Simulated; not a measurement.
# Pt6Na2, a composed functional: a self-consistent calculation at fixed positions

Program: an electronic-structure code (development build), plane waves with its own PAW datasets. The cell is a known structure type with other elements put in, at an estimated volume. It was generated, and needn't be a real material.

## Input

Lengths are in Å, energies in eV and positions fractional. Keys for the starting density, mixing and convergence are left out.

```yaml
crystal:
  lattice:
    - [0.0, 0.0, 6.186145]
    - [4.981084, -3.527188, 3.093073]
    - [4.981084, 3.527188, -3.093073]
  atoms:
    - { symbol: Pt, position: [0.5, 0.0, 0.5] }
    - { symbol: Pt, position: [0.0, 0.0, 0.5] }
    - { symbol: Pt, position: [0.5, 0.5, 0.0] }
    - { symbol: Pt, position: [0.0, 0.5, 0.0] }
    - { symbol: Na, position: [0.5, 0.0, 0.0] }
    - { symbol: Pt, position: [0.5, 0.5, 0.5] }
    - { symbol: Pt, position: [0.0, 0.5, 0.5] }
    - { symbol: Na, position: [0.0, 0.0, 0.0] }
kpoints:
  mp_grid: { grid: [2, 2, 2], shift: [0, 0, 0] }
magnetization:
  spin_polarized: false
scf:
  occupations: { method: fermi_dirac, width: 0.0933 }
hamiltonian:
  pseudopotentials: { kind: paw }
  xc: { exchange: pbe, correlation: pbe, exx: { coeff: 0.365 } }
basis:
  ecutwfc: 420
```

## Result

The hybrid ran on the mesh above. Its free energy and density were then corrected to a 4×3×3 mesh, by adding the change that a PBE run showed between the two meshes.

- Free energy: -78096.2874 eV per cell, -9762.0359 eV per atom (its zero depends on the PAW datasets)
- Valence electrons: 126
- k-points at the start of the run: 5
- Spin: not polarised

Electrons near each atom are the smooth valence density's integral over a sphere (radii in Å: Pt 1.40, Na 1.40). The spheres may overlap, only waves up to 11 Å⁻¹ are summed, and the values aren't ionic charges.

| Atom | Electrons |
|---|---|
| Pt 1 | 16.54 |
| Pt 2 | 16.54 |
| Pt 3 | 16.54 |
| Pt 4 | 16.54 |
| Na 5 | 8.15 |
| Pt 6 | 16.49 |
| Pt 7 | 16.49 |
| Na 8 | 8.15 |

Long-wave Fourier components of the smooth valence density, as its integral over the cell times exp(-iG·r), in electrons:

| h k l | d, Å | Re | Im |
|---|---|---|---|
| 0 1 0 | 5.757 | -15.3 | 0.00 |
| 0 0 1 | 5.757 | -15.3 | 0.00 |
| 0 1 1 | 4.981 | -14.4 | 0.00 |
| 0 1 -1 | 3.527 | -10.9 | 0.00 |
| 2 1 -1 | 3.093 | -8.81 | 0.00 |
| 0 2 1 | 3.005 | -8.75 | 0.00 |
| 0 1 2 | 3.005 | -8.75 | 0.00 |
| 0 2 0 | 2.879 | 75.5 | 0.00 |
| 0 0 2 | 2.879 | 75.5 | 0.00 |
| 2 1 0 | 2.725 | -6.95 | 0.00 |
| 2 0 -1 | 2.725 | -6.95 | 0.00 |
| 2 1 -2 | 2.725 | -6.98 | 0.00 |
| 2 2 -1 | 2.725 | -6.98 | 0.00 |
| 2 2 0 | 2.628 | 69.5 | 0.00 |

This state isn't known to be the ground state.
